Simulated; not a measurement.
# S2O2Bi2, r2SCAN: a self-consistent calculation at fixed positions

Program: an electronic-structure code (development build), plane waves with its own PAW datasets. The cell is a known structure type with other elements put in, then strained and with its atoms displaced. It was generated, and needn't be a real material.

## Input

Lengths are in Å, energies in eV and positions fractional. Keys for the starting density, mixing and convergence are left out.

```yaml
crystal:
  lattice:
    - [4.087277, -0.000415, 0.003556]
    - [-0.000415, 4.083938, 0.002968]
    - [0.005943, 0.004959, 6.829344]
  atoms:
    - { symbol: S, position: [0.010101, 0.521495, 0.170345] }
    - { symbol: S, position: [0.461546, 0.004709, 0.823031] }
    - { symbol: O, position: [0.021391, 0.97352, 0.031816] }
    - { symbol: O, position: [0.499029, 0.500099, 0.003437] }
    - { symbol: Bi, position: [0.991649, 0.558019, 0.639923] }
    - { symbol: Bi, position: [0.497435, 0.020506, 0.36088] }
kpoints:
  mp_grid: { grid: [5, 5, 3], shift: [0.0, 0.5, 0.5] }
magnetization:
  spin_polarized: false
scf:
  occupations: { method: fermi_dirac }
  lower_state_search: "off"
hamiltonian:
  pseudopotentials: { kind: paw }
  xc: r2scan
basis:
  ecutwfc: 500
```

## Result

- Free energy: -27761.5929 eV per cell, -4626.9322 eV per atom (its zero depends on the PAW datasets)
- Energy extrapolated to zero smearing: -27761.5178 eV per cell
- Valence electrons: 54
- k-points at the start of the run: 38
- Spin: not polarised

Electrons near each atom are the smooth valence density's integral over a sphere (radii in Å: S 1.32, O 0.95, Bi 1.40). The spheres may overlap, only waves up to 11 Å⁻¹ are summed, and the values aren't ionic charges.

| Atom | Electrons |
|---|---|
| S 1 | 4.94 |
| S 2 | 4.93 |
| O 3 | 5.40 |
| O 4 | 5.36 |
| Bi 5 | 12.61 |
| Bi 6 | 12.61 |

Long-wave Fourier components of the smooth valence density, as its integral over the cell times exp(-iG·r), in electrons:

| h k l | d, Å | Re | Im |
|---|---|---|---|
| 0 0 1 | 6.829 | -0.56 | -1.08 |
| 1 0 0 | 4.087 | -0.04 | -1.45 |
| 0 1 0 | 4.084 | 0.62 | 3.55 |
| 1 0 1 | 3.510 | -0.08 | 6.31 |
| 0 1 1 | 3.507 | -3.39 | -9.04 |
| 1 0 -1 | 3.505 | 0.11 | -8.80 |
| 0 1 -1 | 3.503 | 2.17 | 8.21 |
| 0 0 2 | 3.415 | 2.36 | -2.12 |
| 1 -1 0 | 2.889 | -10.4 | -6.11 |
| 1 1 0 | 2.889 | -10.5 | 3.26 |
| 1 1 1 | 2.663 | 14.5 | -2.43 |
| 1 -1 1 | 2.661 | 15.9 | 0.54 |
| 1 -1 -1 | 2.661 | 12.9 | 1.48 |
| 1 1 -1 | 2.658 | 15.1 | -0.94 |

This state isn't known to be the ground state.
